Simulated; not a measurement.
# Pt3SiNd, PBE: a self-consistent calculation at fixed positions

Program: an electronic-structure code (development build), plane waves with its own PAW datasets. The cell is a known structure type with other elements put in, at an estimated volume. It was generated, and needn't be a real material.

## Input

Lengths are in Å, energies in eV and positions fractional. Keys for the starting density, mixing and convergence are left out.

```yaml
crystal:
  lattice:
    - [4.177083, 0.0, 0.0]
    - [0.0, 4.177083, 0.0]
    - [0.0, 0.0, 5.285492]
  atoms:
    - { symbol: Pt, position: [0.5, 0.5, 0.1059] }
    - { symbol: Si, position: [0.5, 0.5, 0.662] }
    - { symbol: Pt, position: [0.0, 0.5, 0.5] }
    - { symbol: Pt, position: [0.5, 0.0, 0.5] }
    - { symbol: Nd, position: [0.0, 0.0, 0.0] }
kpoints:
  mp_grid: { grid: [4, 4, 4], shift: [0.0, 0.0, 0.0] }
magnetization:
  spin_polarized: false
scf:
  occupations: { method: tetrahedron }
  lower_state_search: "off"
hamiltonian:
  pseudopotentials: { kind: paw }
  xc: pbe
basis:
  ecutwfc: 420
```

## Result

- Free energy: -45538.4833 eV per cell, -9107.6967 eV per atom (its zero depends on the PAW datasets)
- Valence electrons: 72
- k-points at the start of the run: 18
- Spin: not polarised

Electrons near each atom are the smooth valence density's integral over a sphere (radii in Å: Pt 1.40, Si 1.40, Nd 1.40). The spheres may overlap, only waves up to 11 Å⁻¹ are summed, and the values aren't ionic charges.

| Atom | Electrons |
|---|---|
| Pt 1 | 17.10 |
| Si 2 | 4.69 |
| Pt 3 | 17.20 |
| Pt 4 | 17.20 |
| Nd 5 | 11.49 |

Long-wave Fourier components of the smooth valence density, as its integral over the cell times exp(-iG·r), in electrons:

| h k l | d, Å | Re | Im |
|---|---|---|---|
| 0 0 1 | 5.285 | -9.17 | -7.02 |
| 0 1 0 | 4.177 | -6.71 | 0.00 |
| 1 0 0 | 4.177 | -6.71 | 0.00 |
| 0 1 1 | 3.277 | -1.37 | 6.04 |
| 0 1 -1 | 3.277 | -1.37 | -6.04 |
| 1 0 1 | 3.277 | -1.37 | 6.04 |
| 1 0 -1 | 3.277 | -1.37 | -6.04 |
| 1 1 0 | 2.954 | -3.31 | 0.00 |
| 1 -1 0 | 2.954 | -3.31 | 0.00 |
| 0 0 2 | 2.643 | 26.5 | -10.0 |
| 1 1 1 | 2.578 | 30.7 | -5.17 |
| 1 1 -1 | 2.578 | 30.7 | 5.17 |
| 1 -1 1 | 2.578 | 30.7 | -5.17 |
| 1 -1 -1 | 2.578 | 30.7 | 5.17 |

This state isn't known to be the ground state.
